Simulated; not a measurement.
# Ba2Cl6Co2, a composed functional: a self-consistent calculation at fixed positions

Program: an electronic-structure code (development build), plane waves with its own PAW datasets. The cell is a slab in vacuum. It was generated, and needn't be a real material.

## Input

Lengths are in Å, energies in eV and positions fractional. Keys for the starting density, mixing and convergence are left out.

```yaml
crystal:
  lattice:
    - [6.9537, 0.0, 0.0]
    - [-3.459608, 5.983167, 0.0]
    - [0.0, 0.0, 21.41274719]
  atoms:
    - { symbol: Ba, position: [0.311141, 0.641363, 0.54568088] }
    - { symbol: Ba, position: [0.675016, 0.3392, 0.40499385] }
    - { symbol: Cl, position: [0.16296, 0.823787, 0.39728317] }
    - { symbol: Cl, position: [0.350208, 0.188457, 0.53284489] }
    - { symbol: Cl, position: [0.176777, 0.333061, 0.39695981] }
    - { symbol: Cl, position: [0.810579, 0.139506, 0.52830009] }
    - { symbol: Cl, position: [0.662015, 0.824987, 0.41074126] }
    - { symbol: Cl, position: [0.823229, 0.648092, 0.53268167] }
    - { symbol: Co, position: [0.954594, 0.98018, 0.60304019] }
    - { symbol: Co, position: [0.035971, 0.037243, 0.4545755] }
kpoints:
  mp_grid: { grid: [3, 3, 1], shift: [0.0, 0.5, 0.0] }
magnetization:
  spin_polarized: false
scf:
  occupations: { method: fermi_dirac }
  lower_state_search: "off"
hamiltonian:
  pseudopotentials: { kind: paw }
  xc:
    exchange: { pbe: { weight: 1.0, kappa: 1.047, mu: 0.1398 } }
    correlation: pbe
efield:
  axis: 3
  dipole_correction: true
basis:
  ecutwfc: 420
```

## Result

- Free energy: -28317.3699 eV per cell, -2831.7370 eV per atom (its zero depends on the PAW datasets)
- Energy extrapolated to zero smearing: -28317.0756 eV per cell
- Valence electrons: 96
- k-points at the start of the run: 5
- Spin: not polarised

Electrons near each atom are the smooth valence density's integral over a sphere (radii in Å: Ba 1.40, Cl 1.28, Co 1.39). The spheres may overlap, only waves up to 11 Å⁻¹ are summed, and the values aren't ionic charges.

| Atom | Electrons |
|---|---|
| Ba 1 | 7.24 |
| Ba 2 | 7.25 |
| Cl 3 | 6.18 |
| Cl 4 | 6.17 |
| Cl 5 | 6.26 |
| Cl 6 | 6.20 |
| Cl 7 | 6.18 |
| Cl 8 | 6.18 |
| Co 9 | 16.04 |
| Co 10 | 16.46 |

Long-wave Fourier components of the smooth valence density, as its integral over the cell times exp(-iG·r), in electrons:

| h k l | d, Å | Re | Im |
|---|---|---|---|
| 0 0 1 | 21.413 | -84.3 | -5.29 |
| 0 0 2 | 10.706 | 54.3 | 7.77 |
| 0 0 3 | 7.138 | -18.5 | -6.47 |
| 1 0 0 | 6.020 | 28.2 | 1.36 |
| 1 -1 0 | 6.005 | 30.3 | 2.66 |
| 0 1 0 | 5.983 | 27.3 | -1.92 |
| 1 0 1 | 5.795 | -27.6 | 3.04 |
| 1 0 -1 | 5.795 | -21.2 | -5.13 |
| 1 -1 1 | 5.782 | -29.1 | 2.61 |
| 1 -1 -1 | 5.782 | -24.0 | -7.07 |
| 0 1 1 | 5.762 | -26.8 | 7.12 |
| 0 1 -1 | 5.762 | -21.0 | -2.81 |
| 0 0 4 | 5.353 | -10.0 | 2.74 |
| 1 0 2 | 5.247 | 19.4 | -5.02 |

This state isn't known to be the ground state.
